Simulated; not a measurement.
# O2C2NAlH6, ωPBEh: a self-consistent calculation at fixed positions

Program: an electronic-structure code (development build), plane waves with its own PAW datasets. The system is an isolated atom, molecule or cluster in a periodic box.

## Input

Lengths are in Å, energies in eV and positions fractional. Keys for the starting density, mixing and convergence are left out.

```yaml
crystal:
  lattice:
    - [14.019665, 0.0, 0.0]
    - [0.0, 15.173775, 0.0]
    - [0.0, 0.0, 13.512041]
  atoms:
    - { symbol: O, position: [0.466892744, 0.39917347, 0.399858561] }
    - { symbol: C, position: [0.431573384, 0.431250945, 0.473694852] }
    - { symbol: "N", position: [0.485851635, 0.442288315, 0.564777893] }
    - { symbol: O, position: [0.543925535, 0.366613284, 0.575917518] }
    - { symbol: Al, position: [0.572176747, 0.538239647, 0.549788955] }
    - { symbol: C, position: [0.57402683, 0.605515083, 0.423109774] }
    - { symbol: H, position: [0.355710148, 0.453657408, 0.473693336] }
    - { symbol: H, position: [0.506798806, 0.328655, 0.614031618] }
    - { symbol: H, position: [0.637758729, 0.568021945, 0.630926435] }
    - { symbol: H, position: [0.644289852, 0.604961965, 0.394604974] }
    - { symbol: H, position: [0.526977568, 0.571159675, 0.369073565] }
    - { symbol: H, position: [0.544599804, 0.671345, 0.436896973] }
kpoints:
  mp_grid: { grid: [1, 1, 1], shift: [0, 0, 0] }
magnetization:
  spin_polarized: false
scf:
  occupations: { method: fermi_dirac }
hamiltonian:
  pseudopotentials: { kind: paw }
  xc: wpbeh
basis:
  ecutwfc: 420
```

## Result

- Free energy: -2651.7982 eV per cell, -220.9832 eV per atom (its zero depends on the PAW datasets)
- Valence electrons: 34
- k-points at the start of the run: 1
- Spin: not polarised

Electrons near each atom are the smooth valence density's integral over a sphere (radii in Å: O 0.95, C 1.06, N 1.02, Al 1.40, H 0.66). The spheres may overlap, only waves up to 11 Å⁻¹ are summed, and the values aren't ionic charges.

| Atom | Electrons |
|---|---|
| O 1 | 5.95 |
| C 2 | 5.16 |
| N 3 | 5.39 |
| O 4 | 6.00 |
| Al 5 | 2.59 |
| C 6 | 4.47 |
| H 7 | 0.85 |
| H 8 | 1.16 |
| H 9 | 0.72 |
| H 10 | 0.91 |
| H 11 | 0.84 |
| H 12 | 0.86 |

Long-wave Fourier components of the smooth valence density, as its integral over the cell times exp(-iG·r), in electrons:

| h k l | d, Å | Re | Im |
|---|---|---|---|
| 0 1 0 | 15.174 | -27.1 | -7.15 |
| 1 0 0 | 14.020 | -30.6 | 2.62 |
| 0 0 1 | 13.512 | -29.0 | -1.08 |
| 1 1 0 | 10.297 | 21.4 | 5.71 |
| 1 -1 0 | 10.297 | 27.3 | -8.89 |
| 0 1 1 | 10.091 | 25.6 | 7.19 |
| 0 1 -1 | 10.091 | 20.8 | 5.38 |
| 1 0 1 | 9.729 | 25.0 | -0.93 |
| 1 0 -1 | 9.729 | 27.3 | -2.84 |
| 1 1 1 | 8.190 | -19.6 | -4.49 |
| 1 1 -1 | 8.190 | -17.2 | -6.16 |
| 1 -1 1 | 8.190 | -20.1 | 4.87 |
| 1 -1 -1 | 8.190 | -26.4 | 9.87 |
| 0 2 0 | 7.587 | 11.0 | 10.7 |

This state isn't known to be the ground state.
